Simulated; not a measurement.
# Na8Hg2P4, PBEsol: a self-consistent calculation at fixed positions

Program: an electronic-structure code (development build), plane waves with its own PAW datasets. The cell is a slab in vacuum. It was generated, and needn't be a real material.

## Input

Lengths are in Å, energies in eV and positions fractional. Keys for the starting density, mixing and convergence are left out.

```yaml
crystal:
  lattice:
    - [5.18065, 0.0, 0.0]
    - [2.746336, 4.415228, 0.0]
    - [0.0, 0.0, 28.520324]
  atoms:
    - { symbol: Na, position: [0.945673, 0.98755, 0.157332] }
    - { symbol: Na, position: [0.228055, 0.348869, 0.458452] }
    - { symbol: Na, position: [0.286397, 0.300414, 0.084054] }
    - { symbol: Na, position: [0.573971, 0.657933, 0.387422] }
    - { symbol: Hg, position: [0.262895, 0.327683, 0.272836] }
    - { symbol: Hg, position: [0.560303, 0.677464, 0.575614] }
    - { symbol: P, position: [0.933405, 0.983643, 0.050495] }
    - { symbol: P, position: [0.261987, 0.325662, 0.356723] }
    - { symbol: P, position: [0.241444, 0.340721, 0.184418] }
    - { symbol: P, position: [0.564022, 0.674186, 0.490285] }
    - { symbol: Na, position: [0.633444, 0.619701, 0.032278] }
    - { symbol: Na, position: [0.928688, 0.992649, 0.335429] }
    - { symbol: Na, position: [0.581451, 0.670869, 0.210942] }
    - { symbol: Na, position: [0.867945, 0.016921, 0.511805] }
kpoints:
  mp_grid: { grid: [4, 4, 1], shift: [0.5, 0.0, 0.0] }
magnetization:
  spin_polarized: false
scf:
  occupations: { method: gaussian, width: 0.261 }
  lower_state_search: "off"
hamiltonian:
  pseudopotentials: { kind: paw }
  xc: pbesol
basis:
  ecutwfc: 420
```

## Result

- Free energy: -42104.7493 eV per cell, -3007.4821 eV per atom (its zero depends on the PAW datasets)
- Energy extrapolated to zero smearing: -42104.5820 eV per cell
- Valence electrons: 132
- k-points at the start of the run: 8
- Spin: not polarised

Electrons near each atom are the smooth valence density's integral over a sphere (radii in Å: Na 1.40, Hg 1.40, P 1.39). The spheres may overlap, only waves up to 11 Å⁻¹ are summed, and the values aren't ionic charges.

| Atom | Electrons |
|---|---|
| Na 1 | 8.25 |
| Na 2 | 8.24 |
| Na 3 | 8.25 |
| Na 4 | 8.25 |
| Hg 5 | 18.67 |
| Hg 6 | 18.56 |
| P 7 | 4.11 |
| P 8 | 4.39 |
| P 9 | 4.29 |
| P 10 | 4.34 |
| Na 11 | 8.22 |
| Na 12 | 8.24 |
| Na 13 | 8.23 |
| Na 14 | 8.23 |

Long-wave Fourier components of the smooth valence density, as its integral over the cell times exp(-iG·r), in electrons:

| h k l | d, Å | Re | Im |
|---|---|---|---|
| 0 0 1 | 28.520 | -27.2 | -58.5 |
| 0 0 2 | 14.260 | 11.6 | -15.4 |
| 0 0 3 | 9.507 | -5.55 | 10.4 |
| 0 0 4 | 7.130 | 10.6 | -27.6 |
| 0 0 5 | 5.704 | 2.43 | -0.58 |
| 0 0 6 | 4.753 | -6.34 | -14.5 |
| 1 1 0 | 4.537 | -8.24 | -9.08 |
| 1 1 1 | 4.481 | 12.2 | 20.1 |
| 1 1 -1 | 4.481 | -14.6 | -2.51 |
| 0 1 0 | 4.415 | -13.3 | 2.68 |
| 1 0 0 | 4.399 | -16.1 | -4.66 |
| 0 1 1 | 4.363 | -13.5 | -6.58 |
| 0 1 -1 | 4.363 | 21.5 | -13.3 |
| 1 0 1 | 4.348 | -6.64 | -8.54 |

This state isn't known to be the ground state.
